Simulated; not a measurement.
# Bi2O4ClGd, PBE: a self-consistent calculation at fixed positions

Program: an electronic-structure code (development build), plane waves with its own PAW datasets. The cell is strained, with displaced atoms. It was generated, and needn't be a real material.

## Input

Lengths are in Å, energies in eV and positions fractional. Keys for the starting density, mixing and convergence are left out.

```yaml
crystal:
  lattice:
    - [3.915938, 0.002173, -8.7e-05]
    - [0.002173, 3.907877, 0.007407]
    - [-0.0002, 0.017052, 9.055289]
  atoms:
    - { symbol: Bi, position: [0.47151, 0.541718, 0.707515] }
    - { symbol: Bi, position: [0.524882, 0.425425, 0.263989] }
    - { symbol: O, position: [0.500787, 0.003065, 0.799071] }
    - { symbol: O, position: [0.946226, 0.488068, 0.835523] }
    - { symbol: O, position: [0.480653, 0.045997, 0.135564] }
    - { symbol: O, position: [0.033114, 0.473777, 0.180255] }
    - { symbol: Cl, position: [0.974273, 0.006018, 0.466576] }
    - { symbol: Gd, position: [0.981261, 0.058394, 0.01233] }
kpoints:
  mp_grid: { grid: [5, 5, 2], shift: [0.0, 0.5, 0.0] }
magnetization:
  spin_polarized: false
scf:
  occupations: { method: fermi_dirac }
  lower_state_search: "off"
hamiltonian:
  pseudopotentials: { kind: paw }
  xc: pbe
basis:
  ecutwfc: 420
```

## Result

- Free energy: -37470.4727 eV per cell, -4683.8091 eV per atom (its zero depends on the PAW datasets)
- Energy extrapolated to zero smearing: -37470.0876 eV per cell
- Valence electrons: 79
- k-points at the start of the run: 26
- Spin: not polarised

Electrons near each atom are the smooth valence density's integral over a sphere (radii in Å: Bi 1.40, O 0.95, Cl 1.28, Gd 1.40). The spheres may overlap, only waves up to 11 Å⁻¹ are summed, and the values aren't ionic charges.

| Atom | Electrons |
|---|---|
| Bi 1 | 12.86 |
| Bi 2 | 13.14 |
| O 3 | 5.70 |
| O 4 | 5.63 |
| O 5 | 5.84 |
| O 6 | 5.78 |
| Cl 7 | 6.19 |
| Gd 8 | 15.91 |

Long-wave Fourier components of the smooth valence density, as its integral over the cell times exp(-iG·r), in electrons:

| h k l | d, Å | Re | Im |
|---|---|---|---|
| 0 0 1 | 9.055 | 16.4 | -2.12 |
| 0 0 2 | 4.528 | -12.7 | -5.12 |
| 1 0 0 | 3.916 | -2.39 | 2.09 |
| 0 1 0 | 3.908 | -1.76 | -9.42 |
| 1 0 -1 | 3.594 | 10.3 | 3.99 |
| 1 0 1 | 3.594 | 11.2 | -1.87 |
| 0 1 1 | 3.593 | 2.01 | -6.67 |
| 0 1 -1 | 3.583 | 18.3 | -5.16 |
| 0 0 3 | 3.018 | -1.15 | -6.33 |
| 0 1 2 | 2.964 | 26.2 | -0.97 |
| 1 0 -2 | 2.962 | 30.4 | -2.85 |
| 1 0 2 | 2.962 | 23.2 | 6.20 |
| 0 1 -2 | 2.953 | 27.1 | -1.55 |
| 1 1 0 | 2.768 | 9.85 | -1.15 |

This state isn't known to be the ground state.
